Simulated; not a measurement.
# Eu6Ga4, PBE: a self-consistent calculation at fixed positions

Program: an electronic-structure code (development build), plane waves with its own PAW datasets. The cell is strained, with displaced atoms. It was generated, and needn't be a real material.

## Input

Lengths are in Å, energies in eV and positions fractional. Keys for the starting density, mixing and convergence are left out.

```yaml
crystal:
  lattice:
    - [4.228285, 4.322489, -0.01103]
    - [4.391814, -4.489658, 0.016803]
    - [2.735615, -0.026257, -8.417512]
  atoms:
    - { symbol: Eu, position: [0.187945, 0.839569, 0.753807] }
    - { symbol: Eu, position: [0.799362, 0.165264, 0.240227] }
    - { symbol: Eu, position: [0.298256, 0.277856, 0.995878] }
    - { symbol: Eu, position: [0.761057, 0.669248, 0.529423] }
    - { symbol: Eu, position: [0.662469, 0.746037, 0.004597] }
    - { symbol: Eu, position: [0.247545, 0.32182, 0.461757] }
    - { symbol: Ga, position: [0.691783, 0.120015, 0.670398] }
    - { symbol: Ga, position: [0.84564, 0.314442, 0.871492] }
    - { symbol: Ga, position: [0.347244, 0.852006, 0.338427] }
    - { symbol: Ga, position: [0.140238, 0.724285, 0.155097] }
kpoints:
  mp_grid: { grid: [3, 3, 2], shift: [0.0, 0.5, 0.0] }
magnetization:
  spin_polarized: false
scf:
  occupations: { method: fermi_dirac }
  lower_state_search: "off"
hamiltonian:
  pseudopotentials: { kind: paw }
  xc: pbe
basis:
  ecutwfc: 420
```

## Result

- Free energy: -67694.2099 eV per cell, -6769.4210 eV per atom (its zero depends on the PAW datasets)
- Energy extrapolated to zero smearing: -67691.6148 eV per cell
- Valence electrons: 154
- k-points at the start of the run: 10
- Spin: not polarised

Electrons near each atom are the smooth valence density's integral over a sphere (radii in Å: Eu 1.40, Ga 1.40). The spheres may overlap, only waves up to 11 Å⁻¹ are summed, and the values aren't ionic charges.

| Atom | Electrons |
|---|---|
| Eu 1 | 14.69 |
| Eu 2 | 14.73 |
| Eu 3 | 14.71 |
| Eu 4 | 14.66 |
| Eu 5 | 14.70 |
| Eu 6 | 14.66 |
| Ga 7 | 11.85 |
| Ga 8 | 11.91 |
| Ga 9 | 11.93 |
| Ga 10 | 11.91 |

Long-wave Fourier components of the smooth valence density, as its integral over the cell times exp(-iG·r), in electrons:

| h k l | d, Å | Re | Im |
|---|---|---|---|
| 0 0 1 | 8.419 | 5.09 | -1.82 |
| 0 1 0 | 6.117 | 7.99 | 1.80 |
| 1 0 0 | 5.889 | 2.44 | 0.90 |
| 0 1 1 | 5.585 | 2.20 | -1.80 |
| 1 0 1 | 5.437 | -8.90 | 2.27 |
| 0 1 -1 | 4.490 | -6.21 | -2.22 |
| 1 -1 0 | 4.404 | -11.2 | 3.71 |
| 1 0 -1 | 4.383 | 13.2 | -1.38 |
| 1 1 1 | 4.234 | 8.32 | -2.19 |
| 0 0 2 | 4.210 | 7.52 | 1.55 |
| 1 1 0 | 4.098 | 0.79 | -1.69 |
| 1 -1 1 | 3.912 | 10.1 | 3.32 |
| 0 1 2 | 3.904 | -16.6 | -6.91 |
| 1 -1 -1 | 3.892 | -11.7 | 1.30 |

This state isn't known to be the ground state.
